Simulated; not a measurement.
# Sb2S4Sn, a composed functional: a self-consistent calculation at fixed positions

Program: an electronic-structure code (development build), plane waves with its own PAW datasets. The cell is a known structure type with other elements put in, at an estimated volume. It was generated, and needn't be a real material.

## Input

Lengths are in Å, energies in eV and positions fractional. Keys for the starting density, mixing and convergence are left out.

```yaml
crystal:
  lattice:
    - [3.898586, 0.0, 0.0]
    - [-1.949293, 3.376275, 0.0]
    - [-1.949293, 1.125425, 12.573165]
  atoms:
    - { symbol: Sb, position: [0.432, 0.568, 0.296] }
    - { symbol: Sb, position: [0.568, 0.432, 0.704] }
    - { symbol: S, position: [0.146, 0.854, 0.438] }
    - { symbol: S, position: [0.854, 0.146, 0.562] }
    - { symbol: Sn, position: [0.0, 0.0, 0.0] }
    - { symbol: S, position: [0.284, 0.716, 0.852] }
    - { symbol: S, position: [0.716, 0.284, 0.148] }
kpoints:
  mp_grid: { grid: [5, 5, 2], shift: [0.5, 0.5, 0.0] }
magnetization:
  spin_polarized: false
scf:
  occupations: { method: cold, width: 0.0729 }
  lower_state_search: "off"
hamiltonian:
  pseudopotentials: { kind: paw }
  xc:
    exchange: { pbe: { weight: 1.0, kappa: 0.808, mu: 0.2617 } }
    correlation: lyp
basis:
  ecutwfc: 420
```

## Result

- Free energy: -22734.2640 eV per cell, -3247.7520 eV per atom (its zero depends on the PAW datasets)
- Energy extrapolated to zero smearing: -22734.2637 eV per cell
- Valence electrons: 68
- k-points at the start of the run: 18
- Spin: not polarised

Electrons near each atom are the smooth valence density's integral over a sphere (radii in Å: Sb 1.40, S 1.32, Sn 1.40). The spheres may overlap, only waves up to 11 Å⁻¹ are summed, and the values aren't ionic charges.

| Atom | Electrons |
|---|---|
| Sb 1 | 12.83 |
| Sb 2 | 12.83 |
| S 3 | 5.14 |
| S 4 | 5.14 |
| Sn 5 | 12.04 |
| S 6 | 5.27 |
| S 7 | 5.27 |

Long-wave Fourier components of the smooth valence density, as the integral over the cell of the density times exp(-iG·r), in electrons:

| h k l | d, Å | Re | Im |
|---|---|---|---|
| 0 0 1 | 12.573 | 1.46 | 0.00 |
| 0 0 2 | 6.287 | -5.35 | 0.00 |
| 0 0 3 | 4.191 | 16.3 | 0.00 |
| 0 1 0 | 3.363 | -6.15 | 0.00 |
| 1 0 0 | 3.363 | -6.15 | 0.00 |
| 1 -1 -1 | 3.363 | -6.15 | 0.00 |
| 0 1 1 | 3.323 | 14.1 | 0.00 |
| 1 0 -1 | 3.323 | 14.1 | 0.00 |
| 1 -1 0 | 3.323 | 14.1 | 0.00 |
| 0 1 -1 | 3.179 | 4.81 | 0.00 |
| 1 0 1 | 3.179 | 4.81 | 0.00 |
| 1 -1 -2 | 3.179 | 4.80 | 0.00 |
| 0 0 4 | 3.143 | 10.8 | 0.00 |
| 0 1 2 | 3.082 | 12.3 | 0.00 |

This state isn't known to be the ground state.
